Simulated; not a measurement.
# Pd2F4, PBE +U: a self-consistent calculation at fixed positions

Program: an electronic-structure code (development build), plane waves with its own PAW datasets. The cell is a known structure type with other elements put in, at an estimated volume. It was generated, and needn't be a real material.

## Input

Lengths are in Å, energies in eV and positions fractional. Keys for the starting density, mixing and convergence are left out.

```yaml
crystal:
  lattice:
    - [5.11975158, 0.0, 0.0]
    - [0.0, 5.11975158, 0.0]
    - [0.0, 0.0, 3.36547728]
  atoms:
    - { symbol: Pd, position: [0.0, 0.0, 0.0], spin: 2.0 }
    - { symbol: Pd, position: [0.5, 0.5, 0.5], spin: 2.0 }
    - { symbol: F, position: [0.304, 0.304, 0.0] }
    - { symbol: F, position: [0.696, 0.696, 0.0] }
    - { symbol: F, position: [0.804, 0.196, 0.5] }
    - { symbol: F, position: [0.196, 0.804, 0.5] }
kpoints:
  mp_grid: { grid: [4, 4, 5], shift: [0.0, 0.0, 0.0] }
magnetization:
  spin_polarized: true
scf:
  occupations: { method: fermi_dirac }
hamiltonian:
  pseudopotentials: { kind: paw }
  xc: pbe
  hubbard:
    projectors: all-electron-ortho-atomic
    sites: [{ species: Pd, l: d, u_eff: 2.07 }]
basis:
  ecutwfc: 420
```

## Result

- Free energy: -17173.6042 eV per cell, -2862.2674 eV per atom (its zero depends on the PAW datasets)
- Energy extrapolated to zero smearing: -17173.6040 eV per cell
- Valence electrons: 64
- k-points at the start of the run: 42 (the crystal's symmetry wasn't imposed)
- Spin: collinear
- Total spin moment of the cell: about 0.0 μB

Electrons near each atom are the smooth valence density's integral over a sphere (radii in Å: Pd 1.40, F 0.96). The spheres may overlap, only waves up to 11 Å⁻¹ are summed, and the values aren't ionic charges. The spin moments are the program's own, from other spheres that don't overlap.

| Atom | Electrons | Spin moment, μB |
|---|---|---|
| Pd 1 | 16.85 | -1.32 |
| Pd 2 | 16.85 | 1.32 |
| F 3 | 6.66 | 0.07 |
| F 4 | 6.66 | 0.07 |
| F 5 | 6.66 | -0.07 |
| F 6 | 6.66 | -0.07 |

Long-wave Fourier components of the smooth valence density, as its integral over the cell times exp(-iG·r), in electrons:

| h k l | d, Å | Re | Im |
|---|---|---|---|
| 1 1 0 | 3.620 | 28.5 | 0.00 |
| 1 -1 0 | 3.620 | 28.5 | 0.00 |
| 0 1 1 | 2.812 | 14.9 | 0.00 |
| 0 1 -1 | 2.812 | 14.9 | 0.00 |
| 1 0 1 | 2.812 | 14.9 | 0.00 |
| 1 0 -1 | 2.812 | 14.9 | 0.00 |
| 0 2 0 | 2.560 | 4.76 | 0.00 |
| 2 0 0 | 2.560 | 4.76 | 0.00 |
| 1 1 1 | 2.465 | -17.1 | 0.00 |
| 1 1 -1 | 2.465 | -17.1 | 0.00 |
| 1 -1 1 | 2.465 | 17.1 | 0.00 |
| 1 -1 -1 | 2.465 | 17.1 | 0.00 |
| 1 2 0 | 2.290 | 10.7 | 0.00 |
| 1 -2 0 | 2.290 | -10.7 | 0.00 |

This state isn't known to be the ground state.
